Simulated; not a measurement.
# Hf2Co4, a composed functional +U: a self-consistent calculation at fixed positions

Program: an electronic-structure code (development build), plane waves with its own PAW datasets. The cell is strained, with displaced atoms. It was generated, and needn't be a real material.

## Input

Lengths are in Å, energies in eV and positions fractional. Keys for the starting density, mixing and convergence are left out.

```yaml
crystal:
  lattice:
    - [-0.125413, 3.485487, 3.294185]
    - [3.320527, -0.121924, 3.290696]
    - [3.338771, 3.500242, -0.140167]
  atoms:
    - { symbol: Hf, position: [0.992743, 0.00589, 0.010861] }
    - { symbol: Hf, position: [0.25379, 0.25664, 0.23849] }
    - { symbol: Co, position: [0.621592, 0.631819, 0.615556] }
    - { symbol: Co, position: [0.135091, 0.638063, 0.622217] }
    - { symbol: Co, position: [0.60993, 0.634066, 0.120291] }
    - { symbol: Co, position: [0.645251, 0.132528, 0.588595] }
kpoints:
  mp_grid: { grid: [5, 5, 5], shift: [0.5, 0.0, 0.5] }
magnetization:
  spin_polarized: false
scf:
  occupations: { method: fermi_dirac, width: 0.0507 }
  lower_state_search: "off"
hamiltonian:
  pseudopotentials: { kind: paw }
  xc: { exchange: pbe, correlation: pbe }
  hubbard: { projectors: atomic, sites: [{ species: Co, l: d, u_eff: 5.27 }] }
basis:
  ecutwfc: 420
```

## Result

- Free energy: -51934.7591 eV per cell, -8655.7932 eV per atom (its zero depends on the PAW datasets)
- Energy extrapolated to zero smearing: -51934.7326 eV per cell
- Valence electrons: 120
- k-points at the start of the run: 63
- Spin: not polarised

Electrons near each atom are the smooth valence density's integral over a sphere (radii in Å: Hf 1.40, Co 1.39). The spheres may overlap, only waves up to 11 Å⁻¹ are summed, and the values aren't ionic charges.

| Atom | Electrons |
|---|---|
| Hf 1 | 24.04 |
| Hf 2 | 24.03 |
| Co 3 | 17.19 |
| Co 4 | 17.14 |
| Co 5 | 17.15 |
| Co 6 | 17.16 |

Eigenvalues of the Hubbard occupation matrices (for one spin):

- Co 3 3d: 0.77 0.78 0.86 0.89 0.90
- Co 4 3d: 0.75 0.80 0.87 0.89 0.91
- Co 5 3d: 0.76 0.79 0.88 0.88 0.91
- Co 6 3d: 0.76 0.78 0.87 0.89 0.90

Long-wave Fourier components of the smooth valence density, as its integral over the cell times exp(-iG·r), in electrons:

| h k l | d, Å | Re | Im |
|---|---|---|---|
| 0 0 1 | 4.032 | -0.99 | -4.51 |
| 1 0 0 | 4.009 | -0.85 | 0.23 |
| 0 1 0 | 3.995 | 0.61 | 0.52 |
| 1 1 1 | 3.815 | -0.55 | -0.70 |
| 1 0 1 | 3.550 | 1.44 | -1.37 |
| 0 1 1 | 3.389 | -2.83 | -2.74 |
| 1 1 0 | 3.358 | 4.55 | 1.05 |
| 1 -1 0 | 2.492 | 30.0 | 4.68 |
| 0 1 -1 | 2.491 | 30.4 | 0.57 |
| 1 0 -1 | 2.439 | 28.8 | -3.91 |
| 1 1 2 | 2.413 | 28.7 | -1.00 |
| 2 1 1 | 2.392 | 29.1 | 1.99 |
| 1 2 1 | 2.335 | 28.1 | -4.05 |
| 1 -1 1 | 2.155 | 30.4 | -25.5 |

This state isn't known to be the ground state.
